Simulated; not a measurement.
# LuBr3, PBE: a self-consistent calculation at fixed positions

Program: an electronic-structure code (development build), plane waves with its own PAW datasets. The cell is a known structure type with other elements put in, then strained and with its atoms displaced. It was generated, and needn't be a real material.

## Input

Lengths are in Å, energies in eV and positions fractional. Keys for the starting density, mixing and convergence are left out.

```yaml
crystal:
  lattice:
    - [4.716026, 0.055325, -0.03391]
    - [0.055325, 4.851411, 0.043008]
    - [-0.03391, 0.043008, 4.831119]
  atoms:
    - { symbol: Lu, position: [0.995859, 0.018465, 0.954708] }
    - { symbol: Br, position: [0.965626, 0.514339, 0.456935] }
    - { symbol: Br, position: [0.443385, 0.02241, 0.480021] }
    - { symbol: Br, position: [0.536224, 0.503262, 0.968597] }
kpoints:
  mp_grid: { grid: [4, 4, 4], shift: [0.5, 0.5, 0.5] }
magnetization:
  spin_polarized: false
scf:
  occupations: { method: fermi_dirac }
  lower_state_search: "off"
hamiltonian:
  pseudopotentials: { kind: paw }
  xc: pbe
basis:
  ecutwfc: 420
```

## Result

- Free energy: -23085.2549 eV per cell, -5771.3137 eV per atom (its zero depends on the PAW datasets)
- Energy extrapolated to zero smearing: -23085.2507 eV per cell
- Valence electrons: 46
- k-points at the start of the run: 32
- Spin: not polarised

Electrons near each atom are the smooth valence density's integral over a sphere (radii in Å: Lu 1.40, Br 1.40). The spheres may overlap, only waves up to 11 Å⁻¹ are summed, and the values aren't ionic charges.

| Atom | Electrons |
|---|---|
| Lu 1 | 22.39 |
| Br 2 | 6.06 |
| Br 3 | 6.05 |
| Br 4 | 6.06 |

Long-wave Fourier components of the smooth valence density, as its integral over the cell times exp(-iG·r), in electrons:

| h k l | d, Å | Re | Im |
|---|---|---|---|
| 0 1 0 | 4.850 | 15.4 | -2.55 |
| 0 0 1 | 4.830 | 14.8 | 4.83 |
| 1 0 0 | 4.715 | 15.9 | 0.95 |
| 0 1 1 | 3.454 | 14.5 | 3.14 |
| 1 1 0 | 3.421 | 14.6 | -3.76 |
| 1 0 -1 | 3.399 | 14.3 | -2.14 |
| 0 1 -1 | 3.392 | 13.2 | -6.69 |
| 1 0 1 | 3.350 | 13.8 | 5.66 |
| 1 -1 0 | 3.342 | 14.9 | -0.86 |
| 1 1 1 | 2.794 | 23.2 | 4.83 |
| 1 1 -1 | 2.789 | 22.4 | -7.18 |
| 1 -1 -1 | 2.778 | 23.1 | -2.31 |
| 1 -1 1 | 2.720 | 20.8 | 9.26 |
| 0 2 0 | 2.425 | 19.5 | -4.26 |

This state isn't known to be the ground state.
